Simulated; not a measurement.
# F6Ni2, PBE +U with spin-orbit coupling: a self-consistent calculation at fixed positions

Program: an electronic-structure code (development build), plane waves with its own PAW datasets. The cell is a known structure type with other elements put in, at an estimated volume. It was generated, and needn't be a real material.

## Input

Lengths are in Å, energies in eV and positions fractional. Keys for the starting density, mixing and convergence are left out.

```yaml
crystal:
  lattice:
    - [2.325288, -4.493619, 0.0]
    - [2.325288, -1.64518, -4.181627]
    - [5.504596, 0.0, 0.0]
  atoms:
    - { symbol: F, position: [0.38, 0.75, 0.75] }
    - { symbol: F, position: [0.12, 0.38, 0.75] }
    - { symbol: F, position: [0.75, 0.12, 0.75] }
    - { symbol: F, position: [0.62, 0.25, 0.25] }
    - { symbol: F, position: [0.88, 0.62, 0.25] }
    - { symbol: F, position: [0.25, 0.88, 0.25] }
    - { symbol: Ni, position: [0.0, 0.0, 0.0], spin: 2, spin_axis: [1.0, 0.0, 0.0] }
    - { symbol: Ni, position: [0.5, 0.5, 0.5], spin: -2, spin_axis: [1.0, 0.0, 0.0] }
kpoints:
  mp_grid: { grid: [4, 4, 4], shift: [0.0, 0.0, 0.0] }
magnetization:
  noncollinear: true
  spin_orbit: true
scf:
  occupations: { method: fermi_dirac, width: 0.0756 }
hamiltonian:
  pseudopotentials: { kind: paw_fr }
  xc: pbe
  hubbard:
    projectors: all-electron-ortho-atomic
    sites: [{ species: Ni, l: d, u_eff: 1.77 }]
basis:
  ecutwfc: 420
```

## Result

- Free energy: -16524.2244 eV per cell, -2065.5281 eV per atom (its zero depends on the PAW datasets)
- Energy extrapolated to zero smearing: -16524.1943 eV per cell
- Valence electrons: 78
- k-points at the start of the run: 24
- Spin: spinor wavefunctions
- Total spin moment of the cell: about (0.0, -1.1, 1.7) μB

Electrons near each atom are the smooth valence density's integral over a sphere (radii in Å: F 0.96, Ni 1.38). The spheres may overlap, only waves up to 11 Å⁻¹ are summed, and the values aren't ionic charges. The spin moments are the program's own, under a smooth weight round each atom that overlaps its neighbours', so an atom can show some of a neighbour's spin and they needn't add up to the total.

| Atom | Electrons | Spin moment (x, y, z), μB |
|---|---|---|
| F 1 | 6.62 | 0.00, -0.04, 0.05 |
| F 2 | 6.62 | 0.00, -0.03, 0.05 |
| F 3 | 6.62 | 0.00, -0.03, 0.05 |
| F 4 | 6.62 | 0.00, -0.04, 0.05 |
| F 5 | 6.62 | 0.00, -0.03, 0.05 |
| F 6 | 6.62 | 0.00, -0.03, 0.05 |
| Ni 7 | 17.61 | 0.09, -0.70, 0.75 |
| Ni 8 | 17.61 | -0.09, -0.44, 0.93 |

Eigenvalues of the Hubbard occupation matrices (spin and orbital together):

- Ni 7 3d: 0.27 0.27 0.78 0.78 0.99 0.99 1.00 1.00 1.00 1.00
- Ni 8 3d: 0.27 0.27 0.78 0.78 0.99 0.99 1.00 1.00 1.00 1.00

Long-wave Fourier components of the smooth valence density, as its integral over the cell times exp(-iG·r), in electrons:

| h k l | d, Å | Re | Im |
|---|---|---|---|
| 1 1 0 | 3.714 | 33.1 | 0.00 |
| 1 0 1 | 3.714 | 33.1 | 0.00 |
| 0 1 1 | 3.714 | 33.1 | 0.00 |
| 0 1 -1 | 2.734 | 21.5 | 0.00 |
| 1 0 -1 | 2.734 | 21.5 | 0.00 |
| 1 1 2 | 2.734 | 21.5 | 0.00 |
| 1 -1 0 | 2.530 | 10.5 | 0.00 |
| 2 1 1 | 2.530 | 10.5 | 0.00 |
| 1 2 1 | 2.530 | 10.5 | 0.00 |
| 0 0 2 | 2.333 | -4.13 | 0.00 |
| 1 -1 1 | 2.224 | -21.5 | 0.00 |
| 1 -1 -1 | 2.224 | 21.5 | 0.00 |
| 1 2 0 | 2.224 | 21.5 | 0.00 |
| 2 1 0 | 2.224 | -21.5 | 0.00 |

This state isn't known to be the ground state.
